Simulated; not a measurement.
# HfLi2F6, PBE: a self-consistent calculation at fixed positions

Program: an electronic-structure code (development build), plane waves with its own PAW datasets. The cell is strained, with displaced atoms. It was generated, and needn't be a real material.

## Input

Lengths are in Å, energies in eV and positions fractional. Keys for the starting density, mixing and convergence are left out.

```yaml
crystal:
  lattice:
    - [2.591299, 4.374349, -0.015178]
    - [-2.544229, 4.347173, -0.03626]
    - [0.019683, -0.027728, 4.69741]
  atoms:
    - { symbol: Hf, position: [0.016549, 0.004727, 0.002392] }
    - { symbol: Li, position: [0.329253, 0.336297, 0.512761] }
    - { symbol: Li, position: [0.686525, 0.653858, 0.488973] }
    - { symbol: F, position: [0.016625, 0.309221, 0.263391] }
    - { symbol: F, position: [0.6772, 0.98368, 0.248232] }
    - { symbol: F, position: [0.323747, 0.652447, 0.2416] }
    - { symbol: F, position: [0.682853, 0.29898, 0.748229] }
    - { symbol: F, position: [0.297139, 0.014725, 0.754937] }
    - { symbol: F, position: [0.020051, 0.66797, 0.754235] }
kpoints:
  mp_grid: { grid: [4, 4, 4], shift: [0.0, 0.0, 0.5] }
magnetization:
  spin_polarized: false
scf:
  occupations: { method: cold, width: 0.0148 }
  lower_state_search: "off"
hamiltonian:
  pseudopotentials: { kind: paw }
  xc: pbe
basis:
  ecutwfc: 420
```

## Result

- Free energy: -20994.8406 eV per cell, -2332.7601 eV per atom (its zero depends on the PAW datasets)
- Energy extrapolated to zero smearing: -20994.8406 eV per cell
- Valence electrons: 74
- k-points at the start of the run: 32
- Spin: not polarised

Electrons near each atom are the smooth valence density's integral over a sphere (radii in Å: Hf 1.40, Li 1.40, F 0.96). The spheres may overlap, only waves up to 11 Å⁻¹ are summed, and the values aren't ionic charges.

| Atom | Electrons |
|---|---|
| Hf 1 | 24.60 |
| Li 2 | 3.28 |
| Li 3 | 2.99 |
| F 4 | 6.78 |
| F 5 | 6.73 |
| F 6 | 6.74 |
| F 7 | 6.75 |
| F 8 | 6.81 |
| F 9 | 6.76 |

Long-wave Fourier components of the smooth valence density, as its integral over the cell times exp(-iG·r), in electrons:

| h k l | d, Å | Re | Im |
|---|---|---|---|
| 0 0 1 | 4.697 | 16.9 | -0.31 |
| 1 0 0 | 4.446 | 21.3 | -3.76 |
| 0 1 0 | 4.404 | 20.0 | -1.85 |
| 1 1 0 | 4.360 | 19.7 | -1.19 |
| 0 1 -1 | 3.234 | 19.1 | -0.09 |
| 1 0 1 | 3.231 | 19.7 | -1.55 |
| 1 0 -1 | 3.227 | 18.4 | -3.20 |
| 1 1 -1 | 3.215 | 20.4 | -3.06 |
| 0 1 1 | 3.192 | 21.3 | 0.90 |
| 1 1 1 | 3.177 | 19.7 | -0.85 |
| 1 -1 0 | 2.568 | 5.72 | 0.27 |
| 2 1 0 | 2.542 | 3.82 | -4.80 |
| 1 2 0 | 2.518 | 2.49 | -4.40 |
| 0 0 2 | 2.349 | -10.3 | 0.18 |

This state isn't known to be the ground state.
